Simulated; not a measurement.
# Ag2Se4Ga2, a composed functional: a self-consistent calculation at fixed positions

Program: an electronic-structure code (development build), plane waves with its own PAW datasets. The cell is a crystal's, with a point defect. It was generated, and needn't be a real material.

## Input

Lengths are in Å, energies in eV and positions fractional. Keys for the starting density, mixing and convergence are left out.

```yaml
crystal:
  lattice:
    - [0.005721, 6.027951, -0.013575]
    - [5.965664, 0.005721, -0.047612]
    - [3.02893, 3.029163, -5.412675]
  atoms:
    - { symbol: Ag, position: [0.081033, 0.069629, 0.937916] }
    - { symbol: Ag, position: [0.757629, 0.168162, 0.557265] }
    - { symbol: Se, position: [0.525684, 0.491756, 0.009266] }
    - { symbol: Ga, position: [0.211298, 0.722219, 0.553109] }
    - { symbol: Se, position: [0.359452, 0.431898, 0.754612] }
    - { symbol: Se, position: [0.592161, 0.12215, 0.200856] }
    - { symbol: Ga, position: [0.903213, 0.801006, 0.726924] }
    - { symbol: Se, position: [0.166121, 0.668519, 0.220985] }
kpoints:
  mp_grid: { grid: [4, 4, 4], shift: [0.0, 0.5, 0.0] }
magnetization:
  spin_polarized: false
scf:
  occupations: { method: fermi_dirac, width: 0.0109 }
  lower_state_search: "off"
hamiltonian:
  pseudopotentials: { kind: paw }
  xc: { exchange: rpw86, correlation: lda }
basis:
  ecutwfc: 420
```

## Result

- Free energy: -45233.8279 eV per cell, -5654.2285 eV per atom (its zero depends on the PAW datasets)
- Energy extrapolated to zero smearing: -45233.8270 eV per cell
- Valence electrons: 128
- k-points at the start of the run: 32
- Spin: not polarised

Electrons near each atom are the smooth valence density's integral over a sphere (radii in Å: Ag 1.40, Se 1.40, Ga 1.40). The spheres may overlap, only waves up to 11 Å⁻¹ are summed, and the values aren't ionic charges.

| Atom | Electrons |
|---|---|
| Ag 1 | 18.28 |
| Ag 2 | 18.02 |
| Se 3 | 15.35 |
| Ga 4 | 12.85 |
| Se 5 | 15.52 |
| Se 6 | 15.23 |
| Ga 7 | 12.78 |
| Se 8 | 15.02 |

Long-wave Fourier components of the smooth valence density, as its integral over the cell times exp(-iG·r), in electrons:

| h k l | d, Å | Re | Im |
|---|---|---|---|
| 0 0 1 | 5.381 | 8.42 | 13.2 |
| 1 0 1 | 5.269 | -6.78 | 0.58 |
| 0 1 1 | 5.253 | -2.85 | -9.89 |
| 1 0 0 | 5.249 | 0.14 | -8.99 |
| 0 1 0 | 5.182 | 1.36 | -3.45 |
| 1 1 1 | 4.244 | 1.11 | -11.4 |
| 1 -1 0 | 4.236 | -1.29 | 0.43 |
| 1 1 2 | 3.356 | 55.5 | -49.2 |
| 1 -1 -1 | 3.342 | 40.9 | -46.9 |
| 1 -1 1 | 3.315 | 33.1 | 28.4 |
| 1 1 0 | 3.309 | 43.6 | 39.4 |
| 0 1 2 | 3.096 | 10.6 | -10.2 |
| 1 0 2 | 3.089 | 11.2 | 15.7 |
| 1 0 -1 | 3.077 | -6.89 | -18.2 |

This state isn't known to be the ground state.
